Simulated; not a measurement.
# V8C4, r2SCAN +U: a self-consistent calculation at fixed positions

Program: an electronic-structure code (development build), plane waves with its own PAW datasets. The cell matches entry 1533491 of the Crystallography Open Database, at 0.978 times its volume per atom.

## Input

Lengths are in Å, energies in eV and positions fractional. Keys for the starting density, mixing and convergence are left out.

```yaml
crystal:
  lattice:
    - [4.53588, 0.0, 0.0]
    - [0.0, 5.69913, 0.0]
    - [0.0, 0.0, 4.988475]
  atoms:
    - { symbol: V, position: [0.25, 0.134, 0.088] }
    - { symbol: V, position: [0.25, 0.366, 0.588] }
    - { symbol: V, position: [0.75, 0.366, 0.912] }
    - { symbol: V, position: [0.75, 0.134, 0.412] }
    - { symbol: V, position: [0.75, 0.866, 0.912] }
    - { symbol: V, position: [0.75, 0.634, 0.412] }
    - { symbol: V, position: [0.25, 0.634, 0.088] }
    - { symbol: V, position: [0.25, 0.866, 0.588] }
    - { symbol: C, position: [0.0, 0.375, 0.25] }
    - { symbol: C, position: [0.5, 0.125, 0.75] }
    - { symbol: C, position: [0.0, 0.625, 0.75] }
    - { symbol: C, position: [0.5, 0.875, 0.25] }
kpoints:
  mp_grid: { grid: [4, 3, 4], shift: [0.0, 0.5, 0.0] }
magnetization:
  spin_polarized: false
scf:
  occupations: { method: fermi_dirac }
  lower_state_search: "off"
hamiltonian:
  pseudopotentials: { kind: paw }
  xc: r2scan
  hubbard:
    projectors: all-electron-ortho-atomic
    sites: [{ species: V, l: d, u_eff: 4.25 }]
basis:
  ecutwfc: 500
```

## Result

- Free energy: -24310.1488 eV per cell, -2025.8457 eV per atom (its zero depends on the PAW datasets)
- Energy extrapolated to zero smearing: -24310.0715 eV per cell
- Valence electrons: 120
- k-points at the start of the run: 18
- Spin: not polarised

Electrons near each atom are the smooth valence density's integral over a sphere (radii in Å: V 1.40, C 1.06). The spheres may overlap, only waves up to 11 Å⁻¹ are summed, and the values aren't ionic charges.

| Atom | Electrons |
|---|---|
| V 1 | 12.85 |
| V 2 | 12.85 |
| V 3 | 12.85 |
| V 4 | 12.85 |
| V 5 | 12.85 |
| V 6 | 12.85 |
| V 7 | 12.85 |
| V 8 | 12.85 |
| C 9 | 4.30 |
| C 10 | 4.30 |
| C 11 | 4.30 |
| C 12 | 4.30 |

Eigenvalues of the Hubbard occupation matrices (for one spin):

- V 1 3d: 0.21 0.26 0.38 0.46 0.60
- V 2 3d: 0.21 0.26 0.38 0.46 0.60
- V 3 3d: 0.21 0.26 0.38 0.46 0.60
- V 4 3d: 0.21 0.26 0.38 0.46 0.60
- V 5 3d: 0.21 0.26 0.38 0.46 0.60
- V 6 3d: 0.21 0.26 0.38 0.46 0.60
- V 7 3d: 0.21 0.26 0.38 0.46 0.60
- V 8 3d: 0.21 0.26 0.38 0.46 0.60

Long-wave Fourier components of the smooth valence density, as its integral over the cell times exp(-iG·r), in electrons:

| h k l | d, Å | Re | Im |
|---|---|---|---|
| 1 1 0 | 3.549 | -7.80 | 0.00 |
| 1 -1 0 | 3.549 | -7.80 | 0.00 |
| 1 1 1 | 2.892 | -6.49 | 0.00 |
| 1 1 -1 | 2.892 | 6.49 | 0.00 |
| 1 -1 1 | 2.892 | 6.49 | 0.00 |
| 1 -1 -1 | 2.892 | -6.49 | 0.00 |
| 0 2 0 | 2.850 | -7.28 | 0.00 |
| 0 0 2 | 2.494 | 17.9 | 0.00 |
| 0 2 1 | 2.474 | -21.7 | 0.00 |
| 0 2 -1 | 2.474 | 21.7 | 0.00 |
| 2 0 0 | 2.268 | -45.2 | 0.00 |
| 1 0 2 | 2.186 | -44.7 | 0.00 |
| 1 0 -2 | 2.186 | 44.7 | 0.00 |
| 1 2 1 | 2.172 | -41.8 | 0.00 |

This state isn't known to be the ground state.
